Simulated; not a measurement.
# P2K4Be, r2SCAN: a self-consistent calculation at fixed positions

Program: an electronic-structure code (development build), plane waves with its own PAW datasets. The cell is a slab in vacuum. It was generated, and needn't be a real material.

## Input

Lengths are in Å, energies in eV and positions fractional. Keys for the starting density, mixing and convergence are left out.

```yaml
crystal:
  lattice:
    - [5.494969, 0.0, 0.0]
    - [-2.182992, 8.825296, 0.0]
    - [0.0, 0.0, 21.2709177]
  atoms:
    - { symbol: P, position: [0.445241, 0.135061, 0.55623176] }
    - { symbol: P, position: [0.234272, 0.691744, 0.53739915] }
    - { symbol: K, position: [0.396601, 0.111487, 0.39960664] }
    - { symbol: K, position: [0.748482, 0.82187, 0.45657641] }
    - { symbol: K, position: [0.616362, 0.50443, 0.60039336] }
    - { symbol: K, position: [0.052653, 0.320593, 0.49824187] }
    - { symbol: Be, position: [0.328918, 0.901001, 0.54815582] }
kpoints:
  mp_grid: { grid: [4, 2, 1], shift: [0.5, 0.0, 0.0] }
magnetization:
  spin_polarized: false
scf:
  occupations: { method: fermi_dirac }
  lower_state_search: "off"
hamiltonian:
  pseudopotentials: { kind: paw }
  xc: r2scan
efield:
  axis: 3
  dipole_correction: true
basis:
  ecutwfc: 500
```

## Result

- Free energy: -7781.7252 eV per cell, -1111.6750 eV per atom (its zero depends on the PAW datasets)
- Energy extrapolated to zero smearing: -7781.6325 eV per cell
- Valence electrons: 48
- k-points at the start of the run: 4
- Spin: not polarised

Electrons near each atom are the smooth valence density's integral over a sphere (radii in Å: P 1.39, K 1.40, Be 1.31). The spheres may overlap, only waves up to 11 Å⁻¹ are summed, and the values aren't ionic charges.

| Atom | Electrons |
|---|---|
| P 1 | 4.28 |
| P 2 | 4.48 |
| K 3 | 7.81 |
| K 4 | 7.81 |
| K 5 | 7.80 |
| K 6 | 7.82 |
| Be 7 | 2.18 |

Long-wave Fourier components of the smooth valence density, as its integral over the cell times exp(-iG·r), in electrons:

| h k l | d, Å | Re | Im |
|---|---|---|---|
| 0 0 1 | 21.271 | -43.0 | 1.08 |
| 0 0 2 | 10.636 | 30.3 | -1.99 |
| 0 1 0 | 8.825 | 1.12 | -3.13 |
| 0 1 1 | 8.152 | -2.43 | -5.63 |
| 0 1 -1 | 8.152 | 0.40 | 10.3 |
| 0 0 3 | 7.090 | -15.0 | 2.26 |
| 0 1 2 | 6.792 | 2.47 | 12.0 |
| 0 1 -2 | 6.792 | -0.96 | -13.0 |
| 0 1 3 | 5.527 | -0.86 | -13.2 |
| 0 1 -3 | 5.527 | 0.11 | 10.8 |
| 1 0 0 | 5.334 | -8.08 | -1.24 |
| 0 0 4 | 5.318 | 2.50 | -1.62 |
| 1 0 1 | 5.174 | 4.00 | 0.06 |
| 1 0 -1 | 5.174 | 7.39 | 2.45 |

This state isn't known to be the ground state.
